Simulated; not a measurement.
# InPrAg2, r2SCAN: a self-consistent calculation at fixed positions

Program: an electronic-structure code (development build), plane waves with its own PAW datasets. The cell matches entry 1509648 of the Crystallography Open Database, at 1.041 times its volume per atom.

## Input

Lengths are in Å, energies in eV and positions fractional. Keys for the starting density, mixing and convergence are left out.

```yaml
crystal:
  lattice:
    - [0.0, 3.58534, 3.58534]
    - [3.58534, 0.0, 3.58534]
    - [3.58534, 3.58534, 0.0]
  atoms:
    - { symbol: In, position: [0.0, 0.0, 0.0] }
    - { symbol: Pr, position: [0.5, 0.5, 0.5] }
    - { symbol: Ag, position: [0.25, 0.25, 0.25] }
    - { symbol: Ag, position: [0.75, 0.75, 0.75] }
kpoints:
  mp_grid: { grid: [4, 4, 4], shift: [0.0, 0.0, 0.0] }
magnetization:
  spin_polarized: false
scf:
  occupations: { method: cold, width: 0.0255 }
  lower_state_search: standard
hamiltonian:
  pseudopotentials: { kind: paw }
  xc: r2scan
basis:
  ecutwfc: 500
```

## Result

- Free energy: -27768.1690 eV per cell, -6942.0423 eV per atom (its zero depends on the PAW datasets)
- Energy extrapolated to zero smearing: -27768.1686 eV per cell
- Valence electrons: 64
- k-points at the start of the run: 8
- Spin: not polarised

Electrons near each atom are the smooth valence density's integral over a sphere (radii in Å: In 1.40, Pr 1.40, Ag 1.40). The spheres may overlap, only waves up to 11 Å⁻¹ are summed, and the values aren't ionic charges.

| Atom | Electrons |
|---|---|
| In 1 | 11.43 |
| Pr 2 | 10.38 |
| Ag 3 | 18.09 |
| Ag 4 | 18.09 |

Long-wave Fourier components of the smooth valence density, as its integral over the cell times exp(-iG·r), in electrons:

| h k l | d, Å | Re | Im |
|---|---|---|---|
| 0 0 1 | 4.140 | 1.58 | 0.00 |
| 0 1 0 | 4.140 | 1.58 | 0.00 |
| 1 0 0 | 4.140 | 1.58 | 0.00 |
| 1 1 1 | 4.140 | 1.58 | 0.00 |
| 0 1 1 | 3.585 | -12.7 | 0.00 |
| 1 0 1 | 3.585 | -12.7 | 0.00 |
| 1 1 0 | 3.585 | -12.7 | 0.00 |
| 0 1 -1 | 2.535 | 32.5 | 0.00 |
| 1 0 -1 | 2.535 | 32.5 | 0.00 |
| 1 1 2 | 2.535 | 32.5 | 0.00 |
| 1 2 1 | 2.535 | 32.5 | 0.00 |
| 1 -1 0 | 2.535 | 32.5 | 0.00 |
| 2 1 1 | 2.535 | 32.5 | 0.00 |
| 0 1 2 | 2.162 | 2.25 | 0.00 |

This state isn't known to be the ground state.
